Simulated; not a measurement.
# MoB4, PBE: a self-consistent calculation at fixed positions

Program: an electronic-structure code (development build), plane waves with its own PAW datasets. The cell is a known structure type with other elements put in, then strained and with its atoms displaced. It was generated, and needn't be a real material.

## Input

Lengths are in Å, energies in eV and positions fractional. Keys for the starting density, mixing and convergence are left out.

```yaml
crystal:
  lattice:
    - [0.006694, 0.005535, 2.96127]
    - [2.447071, -2.849774, 1.480882]
    - [2.441418, 2.850675, -1.469813]
  atoms:
    - { symbol: Mo, position: [0.034386, 0.995075, 0.992024] }
    - { symbol: B, position: [0.32723, 0.890146, 0.512653] }
    - { symbol: B, position: [0.625882, 0.175809, 0.447593] }
    - { symbol: B, position: [0.621056, 0.536621, 0.826095] }
    - { symbol: B, position: [0.334549, 0.445997, 0.144243] }
kpoints:
  mp_grid: { grid: [7, 5, 5], shift: [0.0, 0.0, 0.5] }
magnetization:
  spin_polarized: false
scf:
  occupations: { method: fermi_dirac }
  lower_state_search: "off"
hamiltonian:
  pseudopotentials: { kind: paw }
  xc: pbe
basis:
  ecutwfc: 420
```

## Result

- Free energy: -5579.9764 eV per cell, -1115.9953 eV per atom (its zero depends on the PAW datasets)
- Energy extrapolated to zero smearing: -5579.9704 eV per cell
- Valence electrons: 26
- k-points at the start of the run: 88
- Spin: not polarised

Electrons near each atom are the smooth valence density's integral over a sphere (radii in Å: Mo 1.40, B 1.15). The spheres may overlap, only waves up to 11 Å⁻¹ are summed, and the values aren't ionic charges.

| Atom | Electrons |
|---|---|
| Mo 1 | 13.63 |
| B 2 | 3.30 |
| B 3 | 3.52 |
| B 4 | 3.22 |
| B 5 | 3.34 |

Long-wave Fourier components of the smooth valence density, as the integral over the cell of the density times exp(-iG·r), in electrons:

| h k l | d, Å | Re | Im |
|---|---|---|---|
| 0 0 1 | 3.713 | 7.76 | 0.17 |
| 0 1 0 | 3.712 | 8.11 | -0.39 |
| 0 1 -1 | 2.853 | 5.49 | 0.32 |
| 1 0 0 | 2.632 | 3.88 | -1.85 |
| 1 1 -1 | 2.624 | 4.27 | -1.56 |
| 1 1 0 | 2.538 | 7.58 | -1.04 |
| 1 0 -1 | 2.528 | 7.64 | -1.69 |
| 0 1 1 | 2.444 | 3.13 | 0.41 |
| 1 0 1 | 1.899 | 3.63 | -0.69 |
| 1 -1 0 | 1.895 | 3.61 | -1.26 |
| 1 2 -1 | 1.893 | 3.66 | -0.31 |
| 1 1 -2 | 1.889 | 3.35 | -1.25 |
| 0 0 2 | 1.857 | 3.99 | 0.54 |
| 0 2 0 | 1.856 | 4.07 | 0.39 |

This state isn't known to be the ground state.
